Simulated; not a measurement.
# Cl10Pa2, a composed functional: a self-consistent calculation at fixed positions

Program: an electronic-structure code (development build), plane waves with its own PAW datasets. The cell is a known structure type with other elements put in, at an estimated volume, with no exact symmetry. It was generated, and needn't be a real material.

## Input

Lengths are in Å, energies in eV and positions fractional. Keys for the starting density, mixing and convergence are left out.

```yaml
crystal:
  lattice:
    - [3.88765736, 5.77298823, -0.05423466]
    - [4.09803018, -5.92071184, 0.01873969]
    - [2.26031426, 0.01067234, -8.03340227]
  atoms:
    - { symbol: Cl, position: [0.272897, 0.709989, 0.745874] }
    - { symbol: Cl, position: [0.698293, 0.269621, 0.263289] }
    - { symbol: Cl, position: [0.397937, 0.270616, 0.657073] }
    - { symbol: Cl, position: [0.737223, 0.601509, 0.842914] }
    - { symbol: Cl, position: [0.632691, 0.761433, 0.336555] }
    - { symbol: Cl, position: [0.247413, 0.367549, 0.169024] }
    - { symbol: Cl, position: [0.109227, 0.867583, 0.439501] }
    - { symbol: Cl, position: [0.146571, 0.868867, 0.048488] }
    - { symbol: Cl, position: [0.900158, 0.154812, 0.560599] }
    - { symbol: Cl, position: [0.879649, 0.111489, 0.922166] }
    - { symbol: Pa, position: [0.059619, 0.949813, 0.743889] }
    - { symbol: Pa, position: [0.928408, 0.089854, 0.252676] }
kpoints:
  mp_grid: { grid: [3, 3, 3], shift: [0.0, 0.0, 0.5] }
magnetization:
  spin_polarized: false
scf:
  occupations: { method: fermi_dirac }
  lower_state_search: "off"
hamiltonian:
  pseudopotentials: { kind: paw }
  xc:
    exchange: { pbe: { weight: 1.0, kappa: 0.94, mu: 0.1174 } }
    correlation: { pbe: { weight: 1.0, beta: 0.0826 } }
basis:
  ecutwfc: 420
```

## Result

- Free energy: -37423.8565 eV per cell, -3118.6547 eV per atom (its zero depends on the PAW datasets)
- Energy extrapolated to zero smearing: -37423.8562 eV per cell
- Valence electrons: 96
- k-points at the start of the run: 14
- Spin: not polarised

Electrons near each atom are the smooth valence density's integral over a sphere (radii in Å: Cl 1.28, Pa 1.40). The spheres may overlap, only waves up to 11 Å⁻¹ are summed, and the values aren't ionic charges.

| Atom | Electrons |
|---|---|
| Cl 1 | 6.17 |
| Cl 2 | 6.27 |
| Cl 3 | 6.19 |
| Cl 4 | 6.18 |
| Cl 5 | 6.25 |
| Cl 6 | 6.33 |
| Cl 7 | 6.22 |
| Cl 8 | 6.18 |
| Cl 9 | 6.28 |
| Cl 10 | 6.30 |
| Pa 11 | 9.73 |
| Pa 12 | 9.93 |

Long-wave Fourier components of the smooth valence density, as its integral over the cell times exp(-iG·r), in electrons:

| h k l | d, Å | Re | Im |
|---|---|---|---|
| 0 0 1 | 8.023 | -1.61 | 0.88 |
| 0 1 0 | 6.531 | 22.6 | -3.01 |
| 1 0 0 | 6.304 | 23.5 | 0.23 |
| 1 -1 0 | 5.843 | 17.5 | 1.26 |
| 0 1 1 | 5.744 | -13.4 | 0.93 |
| 1 0 1 | 5.636 | 12.2 | 0.38 |
| 1 -1 1 | 4.753 | 12.5 | 1.21 |
| 1 -1 -1 | 4.695 | -13.1 | -2.25 |
| 0 1 -1 | 4.581 | 5.19 | 2.18 |
| 1 0 -1 | 4.476 | -5.81 | -1.69 |
| 0 0 2 | 4.011 | -18.4 | 1.68 |
| 1 1 1 | 3.905 | 0.15 | 2.07 |
| 1 1 0 | 3.837 | 28.1 | -0.58 |
| 0 1 2 | 3.828 | -11.3 | 3.99 |

This state isn't known to be the ground state.
